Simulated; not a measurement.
# Na2O8V2Ca2, r2SCAN: a self-consistent calculation at fixed positions

Program: an electronic-structure code (development build), plane waves with its own PAW datasets. The cell matches entry 1542196 of the Crystallography Open Database, at 1.034 times its volume per atom.

## Input

Lengths are in Å, energies in eV and positions fractional. Keys for the starting density, mixing and convergence are left out.

```yaml
crystal:
  lattice:
    - [2.96302893, 4.67966429, 0.0]
    - [2.96302893, -4.67966429, 0.0]
    - [0.0, 0.0, -7.20430652]
  atoms:
    - { symbol: Na, position: [0.5, 0.5, 0.0] }
    - { symbol: Na, position: [0.5, 0.5, 0.5] }
    - { symbol: O, position: [0.25, 0.75, 0.44] }
    - { symbol: O, position: [0.75, 0.25, 0.94] }
    - { symbol: O, position: [0.75, 0.25, 0.56] }
    - { symbol: O, position: [0.25, 0.75, 0.06] }
    - { symbol: O, position: [0.71, 0.82, 0.75] }
    - { symbol: O, position: [0.29, 0.18, 0.25] }
    - { symbol: O, position: [0.82, 0.71, 0.25] }
    - { symbol: O, position: [0.18, 0.29, 0.75] }
    - { symbol: V, position: [0.848, 0.152, 0.75] }
    - { symbol: V, position: [0.152, 0.848, 0.25] }
    - { symbol: Ca, position: [0.17, 0.83, 0.75] }
    - { symbol: Ca, position: [0.83, 0.17, 0.25] }
kpoints:
  mp_grid: { grid: [4, 4, 3], shift: [0.5, 0.5, 0.0] }
magnetization:
  spin_polarized: false
scf:
  occupations: { method: cold, width: 0.021 }
  lower_state_search: "off"
hamiltonian:
  pseudopotentials: { kind: paw }
  xc: r2scan
basis:
  ecutwfc: 500
```

## Result

- Free energy: -17020.1908 eV per cell, -1215.7279 eV per atom (its zero depends on the PAW datasets)
- Energy extrapolated to zero smearing: -17020.1908 eV per cell
- Valence electrons: 112
- k-points at the start of the run: 12
- Spin: not polarised

Electrons near each atom are the smooth valence density's integral over a sphere (radii in Å: Na 1.40, O 0.95, V 1.40, Ca 1.40). The spheres may overlap, only waves up to 11 Å⁻¹ are summed, and the values aren't ionic charges.

| Atom | Electrons |
|---|---|
| Na 1 | 8.35 |
| Na 2 | 8.35 |
| O 3 | 5.80 |
| O 4 | 5.80 |
| O 5 | 5.80 |
| O 6 | 5.80 |
| O 7 | 5.78 |
| O 8 | 5.78 |
| O 9 | 5.78 |
| O 10 | 5.78 |
| V 11 | 15.78 |
| V 12 | 15.78 |
| Ca 13 | 8.36 |
| Ca 14 | 8.36 |

Long-wave Fourier components of the smooth valence density, as its integral over the cell times exp(-iG·r), in electrons:

| h k l | d, Å | Re | Im |
|---|---|---|---|
| 0 1 0 | 5.007 | 5.82 | 0.00 |
| 1 0 0 | 5.007 | 5.82 | 0.00 |
| 1 -1 0 | 4.680 | -4.39 | 0.00 |
| 0 1 1 | 4.111 | 12.3 | 0.00 |
| 0 1 -1 | 4.111 | -12.3 | 0.00 |
| 1 0 1 | 4.111 | -12.3 | 0.00 |
| 1 0 -1 | 4.111 | 12.3 | 0.00 |
| 1 -1 1 | 3.924 | -20.0 | 0.00 |
| 1 -1 -1 | 3.924 | 20.0 | 0.00 |
| 0 0 2 | 3.602 | -22.0 | 0.00 |
| 1 1 0 | 2.963 | 40.9 | 0.00 |
| 0 1 2 | 2.924 | -29.5 | 0.00 |
| 0 1 -2 | 2.924 | -29.5 | 0.00 |
| 1 0 2 | 2.924 | -29.5 | 0.00 |

This state isn't known to be the ground state.
